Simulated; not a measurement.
# O6W2, a composed functional: a self-consistent calculation at fixed positions

Program: an electronic-structure code (development build), plane waves with its own PAW datasets. The cell is strained, with displaced atoms. It was generated, and needn't be a real material.

## Input

Lengths are in Å, energies in eV and positions fractional. Keys for the starting density, mixing and convergence are left out.

```yaml
crystal:
  lattice:
    - [5.62868922, -0.12493407, -0.02246302]
    - [-0.12493407, 5.68028527, -0.08596594]
    - [-0.01513566, -0.05792415, 3.87441641]
  atoms:
    - { symbol: O, position: [0.24554626, 0.25277525, 0.47774703] }
    - { symbol: O, position: [0.74661489, 0.75220907, 0.52138784] }
    - { symbol: W, position: [0.25106283, 0.24811596, 0.93047242], spin: 1.0 }
    - { symbol: W, position: [0.74609133, 0.75113379, 0.07711131], spin: 1.0 }
    - { symbol: O, position: [0.00022723, 0.99478337, 0.00277] }
    - { symbol: O, position: [0.50065409, 0.00352619, 0.00397186] }
    - { symbol: O, position: [0.50408885, 0.49667136, 0.00184208] }
    - { symbol: O, position: [0.00042637, 0.49841759, 0.00289109] }
kpoints:
  mp_grid: { grid: [3, 3, 5], shift: [0.0, 0.5, 0.5] }
magnetization:
  spin_polarized: true
scf:
  occupations: { method: fermi_dirac }
hamiltonian:
  pseudopotentials: { kind: paw }
  xc: { exchange: r2scan, correlation: pbe }
basis:
  ecutwfc: 500
```

## Result

- Free energy: -24202.9787 eV per cell, -3025.3723 eV per atom (its zero depends on the PAW datasets)
- Energy extrapolated to zero smearing: -24202.9781 eV per cell
- Valence electrons: 64
- k-points at the start of the run: 23
- Spin: collinear, with every site's spin moment under 0.01 μB

Electrons near each atom are the smooth valence density's integral over a sphere (radii in Å: O 0.95, W 1.40). The spheres may overlap, only waves up to 11 Å⁻¹ are summed, and the values aren't ionic charges.

| Atom | Electrons |
|---|---|
| O 1 | 5.84 |
| O 2 | 5.87 |
| W 3 | 12.88 |
| W 4 | 13.00 |
| O 5 | 5.74 |
| O 6 | 5.67 |
| O 7 | 5.76 |
| O 8 | 5.65 |

Long-wave Fourier components of the smooth valence density, as the integral over the cell of the density times exp(-iG·r), in electrons:

| h k l | d, Å | Re | Im |
|---|---|---|---|
| 0 1 0 | 5.674 | 0.18 | -0.12 |
| 1 0 0 | 5.624 | -0.28 | 0.14 |
| 1 -1 0 | 4.086 | 28.5 | 0.09 |
| 1 1 0 | 3.909 | -27.8 | -0.05 |
| 0 0 1 | 3.873 | 26.1 | -0.78 |
| 0 1 -1 | 3.245 | -5.41 | -0.22 |
| 1 0 -1 | 3.203 | -5.73 | -0.08 |
| 1 0 1 | 3.177 | 5.21 | 0.00 |
| 0 1 1 | 3.155 | 5.55 | -0.27 |
| 0 2 0 | 2.837 | -4.51 | 0.57 |
| 1 -1 1 | 2.833 | 3.35 | -0.89 |
| 2 0 0 | 2.812 | -4.42 | -0.95 |
| 1 -1 -1 | 2.790 | 2.97 | -0.38 |
| 1 1 -1 | 2.789 | -3.00 | -0.22 |

This state isn't known to be the ground state.
